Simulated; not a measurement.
# F2Ba2O2Co, PBE +U: a self-consistent calculation at fixed positions

Program: an electronic-structure code (development build), plane waves with its own PAW datasets. The cell is a known structure type with other elements put in, then strained and with its atoms displaced. It was generated, and needn't be a real material.

## Input

Lengths are in Å, energies in eV and positions fractional. Keys for the starting density, mixing and convergence are left out.

```yaml
crystal:
  lattice:
    - [0.017647, 4.017294, -0.015864]
    - [4.036802, 0.017647, -0.014855]
    - [2.052425, 2.044383, -6.825899]
  atoms:
    - { symbol: F, position: [0.678071, 0.232488, 0.523804] }
    - { symbol: F, position: [0.286682, 0.706915, 0.493586] }
    - { symbol: Ba, position: [0.327112, 0.338395, 0.319452] }
    - { symbol: Ba, position: [0.674265, 0.619505, 0.77023] }
    - { symbol: O, position: [0.477169, 0.018667, 0.96195] }
    - { symbol: O, position: [0.991379, 0.509746, 0.007087] }
    - { symbol: Co, position: [0.01725, 0.975806, 0.007534], spin: 1.5 }
kpoints:
  mp_grid: { grid: [5, 5, 3], shift: [0.5, 0.5, 0.5] }
magnetization:
  spin_polarized: true
scf:
  occupations: { method: methfessel_paxton, width: 0.1199 }
hamiltonian:
  pseudopotentials: { kind: paw }
  xc: pbe
  hubbard:
    projectors: all-electron-ortho-atomic
    sites: [{ species: Co, l: d, u: 7.17, j: 0.51 }]
    double_counting: amf
basis:
  ecutwfc: 420
```

## Result

- Free energy: -19786.4164 eV per cell, -2826.6309 eV per atom (its zero depends on the PAW datasets)
- Energy extrapolated to zero smearing: -19786.4164 eV per cell
- Valence electrons: 63
- k-points at the start of the run: 38
- Spin: collinear
- Total spin moment of the cell: about 1.0 μB

Electrons near each atom are the smooth valence density's integral over a sphere (radii in Å: F 0.96, Ba 1.40, O 0.95, Co 1.39). The spheres may overlap, only waves up to 11 Å⁻¹ are summed, and the values aren't ionic charges. The spin moments are the program's own, from other spheres that don't overlap.

| Atom | Electrons | Spin moment, μB |
|---|---|---|
| F 1 | 6.75 | 0.00 |
| F 2 | 6.77 | 0.00 |
| Ba 3 | 7.56 | 0.00 |
| Ba 4 | 7.59 | 0.00 |
| O 5 | 5.76 | 0.02 |
| O 6 | 5.71 | 0.01 |
| Co 7 | 16.83 | 0.80 |

Eigenvalues of the Hubbard occupation matrices (spin up; spin down):

- Co 7 3d: 0.15 0.95 0.99 1.00 1.00; 0.05 0.14 0.96 0.99 1.00

Long-wave Fourier components of the smooth valence density, as its integral over the cell times exp(-iG·r), in electrons:

| h k l | d, Å | Re | Im |
|---|---|---|---|
| 0 0 1 | 6.810 | 11.4 | 1.83 |
| 0 1 1 | 3.878 | 8.97 | 3.92 |
| 0 1 0 | 3.862 | 6.11 | 0.76 |
| 1 0 1 | 3.861 | 8.95 | -1.63 |
| 1 0 0 | 3.845 | 4.83 | -2.34 |
| 0 0 2 | 3.405 | 26.9 | 3.65 |
| 0 1 2 | 3.028 | 14.7 | 0.34 |
| 1 0 2 | 3.020 | 15.6 | -8.02 |
| 0 1 -1 | 3.006 | 17.3 | 3.32 |
| 1 0 -1 | 2.997 | 23.4 | 2.70 |
| 1 1 1 | 2.860 | -0.84 | -4.51 |
| 1 -1 0 | 2.835 | -0.73 | -4.86 |
| 1 1 2 | 2.647 | 14.4 | -0.45 |
| 1 1 0 | 2.627 | 10.7 | 3.09 |

This state isn't known to be the ground state.
